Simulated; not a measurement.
# Ba4Br4Zn2, r2SCAN: a self-consistent calculation at fixed positions

Program: an electronic-structure code (development build), plane waves with its own PAW datasets. The cell is a known structure type with other elements put in, at an estimated volume. It was generated, and needn't be a real material.

## Input

Lengths are in Å, energies in eV and positions fractional. Keys for the starting density, mixing and convergence are left out.

```yaml
crystal:
  lattice:
    - [0.0, 0.0, 7.069787]
    - [7.143088, -3.630135, 3.534894]
    - [7.143088, 3.630135, -3.534894]
  atoms:
    - { symbol: Ba, position: [0.29327, 0.07086, 0.6574] }
    - { symbol: Ba, position: [0.70673, 0.92914, 0.3426] }
    - { symbol: Ba, position: [0.20673, 0.6574, 0.07086] }
    - { symbol: Ba, position: [0.79327, 0.3426, 0.92914] }
    - { symbol: Br, position: [0.28871, 0.82502, 0.40244] }
    - { symbol: Br, position: [0.71129, 0.17498, 0.59756] }
    - { symbol: Br, position: [0.21129, 0.40244, 0.82502] }
    - { symbol: Br, position: [0.78871, 0.59756, 0.17498] }
    - { symbol: Zn, position: [0.25, 0.5, 0.5] }
    - { symbol: Zn, position: [0.75, 0.5, 0.5] }
kpoints:
  mp_grid: { grid: [4, 3, 3], shift: [0.0, 0.5, 0.5] }
magnetization:
  spin_polarized: false
scf:
  occupations: { method: fermi_dirac, width: 0.1431 }
  lower_state_search: "off"
hamiltonian:
  pseudopotentials: { kind: paw }
  xc: r2scan
basis:
  ecutwfc: 500
```

## Result

- Free energy: -41689.8789 eV per cell, -4168.9879 eV per atom (its zero depends on the PAW datasets)
- Energy extrapolated to zero smearing: -41689.5698 eV per cell
- Valence electrons: 92
- k-points at the start of the run: 14
- Spin: not polarised

Electrons near each atom are the smooth valence density's integral over a sphere (radii in Å: Ba 1.40, Br 1.40, Zn 1.40). The spheres may overlap, only waves up to 11 Å⁻¹ are summed, and the values aren't ionic charges.

| Atom | Electrons |
|---|---|
| Ba 1 | 7.33 |
| Ba 2 | 7.33 |
| Ba 3 | 7.33 |
| Ba 4 | 7.33 |
| Br 5 | 6.07 |
| Br 6 | 6.07 |
| Br 7 | 6.07 |
| Br 8 | 6.07 |
| Zn 9 | 11.16 |
| Zn 10 | 11.16 |

Long-wave Fourier components of the smooth valence density, as its integral over the cell times exp(-iG·r), in electrons:

| h k l | d, Å | Re | Im |
|---|---|---|---|
| 0 1 1 | 7.143 | 21.4 | 0.00 |
| 0 0 1 | 6.472 | -20.9 | 0.00 |
| 0 1 0 | 6.472 | -20.9 | 0.00 |
| 1 0 -2 | 4.132 | 3.23 | 0.00 |
| 1 1 1 | 4.132 | 3.23 | 0.00 |
| 1 2 0 | 4.132 | -3.23 | 0.00 |
| 1 -1 -1 | 4.132 | -3.23 | 0.00 |
| 0 1 2 | 3.982 | -21.7 | 0.00 |
| 0 2 1 | 3.982 | -21.7 | 0.00 |
| 0 1 -1 | 3.630 | -10.7 | 0.00 |
| 0 2 2 | 3.571 | -13.1 | 0.00 |
| 2 1 -1 | 3.535 | 13.9 | 0.00 |
| 0 0 2 | 3.236 | 17.7 | 0.00 |
| 0 2 0 | 3.236 | 17.7 | 0.00 |

This state isn't known to be the ground state.
